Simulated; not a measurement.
# Ir3O, PBE: a self-consistent calculation at fixed positions

Program: an electronic-structure code (development build), plane waves with its own PAW datasets. The cell is a known structure type with other elements put in, at an estimated volume. It was generated, and needn't be a real material.

## Input

Lengths are in Å, energies in eV and positions fractional. Keys for the starting density, mixing and convergence are left out.

```yaml
crystal:
  lattice:
    - [3.553572, 0.0, 0.0]
    - [0.0, 3.553572, 0.0]
    - [0.0, 0.0, 3.553572]
  atoms:
    - { symbol: Ir, position: [0.0, 0.5, 0.5] }
    - { symbol: Ir, position: [0.5, 0.0, 0.5] }
    - { symbol: Ir, position: [0.5, 0.5, 0.0] }
    - { symbol: O, position: [0.0, 0.0, 0.0] }
kpoints:
  mp_grid: { grid: [5, 5, 5], shift: [0.0, 0.0, 0.0] }
magnetization:
  spin_polarized: false
scf:
  occupations: { method: gaussian, width: 0.0222 }
  lower_state_search: "off"
hamiltonian:
  pseudopotentials: { kind: paw }
  xc: pbe
basis:
  ecutwfc: 420
```

## Result

- Free energy: -36363.7741 eV per cell, -9090.9435 eV per atom (its zero depends on the PAW datasets)
- Energy extrapolated to zero smearing: -36363.7722 eV per cell
- Valence electrons: 57
- k-points at the start of the run: 10
- Spin: not polarised

Electrons near each atom are the smooth valence density's integral over a sphere (radii in Å: Ir 1.40, O 0.95). The spheres may overlap, only waves up to 11 Å⁻¹ are summed, and the values aren't ionic charges.

| Atom | Electrons |
|---|---|
| Ir 1 | 16.69 |
| Ir 2 | 16.69 |
| Ir 3 | 16.69 |
| O 4 | 5.46 |

Long-wave Fourier components of the smooth valence density, as its integral over the cell times exp(-iG·r), in electrons:

| h k l | d, Å | Re | Im |
|---|---|---|---|
| 0 0 1 | 3.554 | -6.73 | 0.00 |
| 0 1 0 | 3.554 | -6.73 | 0.00 |
| 1 0 0 | 3.554 | -6.73 | 0.00 |
| 0 1 1 | 2.513 | -4.33 | 0.00 |
| 0 1 -1 | 2.513 | -4.33 | 0.00 |
| 1 0 1 | 2.513 | -4.33 | 0.00 |
| 1 0 -1 | 2.513 | -4.33 | 0.00 |
| 1 1 0 | 2.513 | -4.33 | 0.00 |
| 1 -1 0 | 2.513 | -4.33 | 0.00 |
| 1 1 1 | 2.052 | 21.0 | 0.00 |
| 1 1 -1 | 2.052 | 21.0 | 0.00 |
| 1 -1 1 | 2.052 | 21.0 | 0.00 |
| 1 -1 -1 | 2.052 | 21.0 | 0.00 |
| 0 0 2 | 1.777 | 15.9 | 0.00 |

This state isn't known to be the ground state.
